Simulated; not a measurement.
# Ta2S4, PBEsol: a self-consistent calculation at fixed positions

Program: an electronic-structure code (development build), plane waves with its own PAW datasets. The cell is strained, with displaced atoms. It was generated, and needn't be a real material.

## Input

Lengths are in Å, energies in eV and positions fractional. Keys for the starting density, mixing and convergence are left out.

```yaml
crystal:
  lattice:
    - [3.129377, 0.05064, 0.104464]
    - [-1.520832, 2.729344, -0.064539]
    - [0.381323, -0.051874, 12.561405]
  atoms:
    - { symbol: Ta, position: [0.010515, 0.997914, 0.250142] }
    - { symbol: Ta, position: [0.980283, 0.003589, 0.749536] }
    - { symbol: S, position: [0.332951, 0.666047, 0.116303] }
    - { symbol: S, position: [0.653304, 0.324637, 0.623184] }
    - { symbol: S, position: [0.334825, 0.670164, 0.381382] }
    - { symbol: S, position: [0.660564, 0.342456, 0.878229] }
kpoints:
  mp_grid: { grid: [6, 6, 2], shift: [0.0, 0.5, 0.5] }
magnetization:
  spin_polarized: false
scf:
  occupations: { method: fermi_dirac }
  lower_state_search: "off"
hamiltonian:
  pseudopotentials: { kind: paw }
  xc: pbesol
basis:
  ecutwfc: 420
```

## Result

- Free energy: -23158.7285 eV per cell, -3859.7881 eV per atom (its zero depends on the PAW datasets)
- Energy extrapolated to zero smearing: -23158.6611 eV per cell
- Valence electrons: 50
- k-points at the start of the run: 36
- Spin: not polarised

Electrons near each atom are the smooth valence density's integral over a sphere (radii in Å: Ta 1.40, S 1.32). The spheres may overlap, only waves up to 11 Å⁻¹ are summed, and the values aren't ionic charges.

| Atom | Electrons |
|---|---|
| Ta 1 | 11.50 |
| Ta 2 | 11.63 |
| S 3 | 5.45 |
| S 4 | 5.55 |
| S 5 | 5.47 |
| S 6 | 5.53 |

Long-wave Fourier components of the smooth valence density, as its integral over the cell times exp(-iG·r), in electrons:

| h k l | d, Å | Re | Im |
|---|---|---|---|
| 0 0 1 | 12.541 | 0.04 | 0.26 |
| 0 0 2 | 6.271 | -20.4 | -0.03 |
| 0 0 3 | 4.180 | 0.31 | -0.49 |
| 0 0 4 | 3.135 | 2.65 | -0.01 |
| 1 0 0 | 2.756 | 7.07 | 0.22 |
| 0 1 0 | 2.753 | 7.40 | -0.05 |
| 1 0 1 | 2.721 | -6.18 | -0.20 |
| 0 1 -1 | 2.695 | -5.55 | 0.14 |
| 0 1 1 | 2.684 | 5.06 | 0.01 |
| 1 -1 0 | 2.680 | 7.30 | 0.23 |
| 1 0 -1 | 2.663 | 5.99 | 0.24 |
| 1 -1 1 | 2.653 | 3.78 | 0.06 |
| 1 -1 -1 | 2.589 | -3.43 | -0.11 |
| 1 0 2 | 2.572 | -10.9 | -0.49 |

This state isn't known to be the ground state.
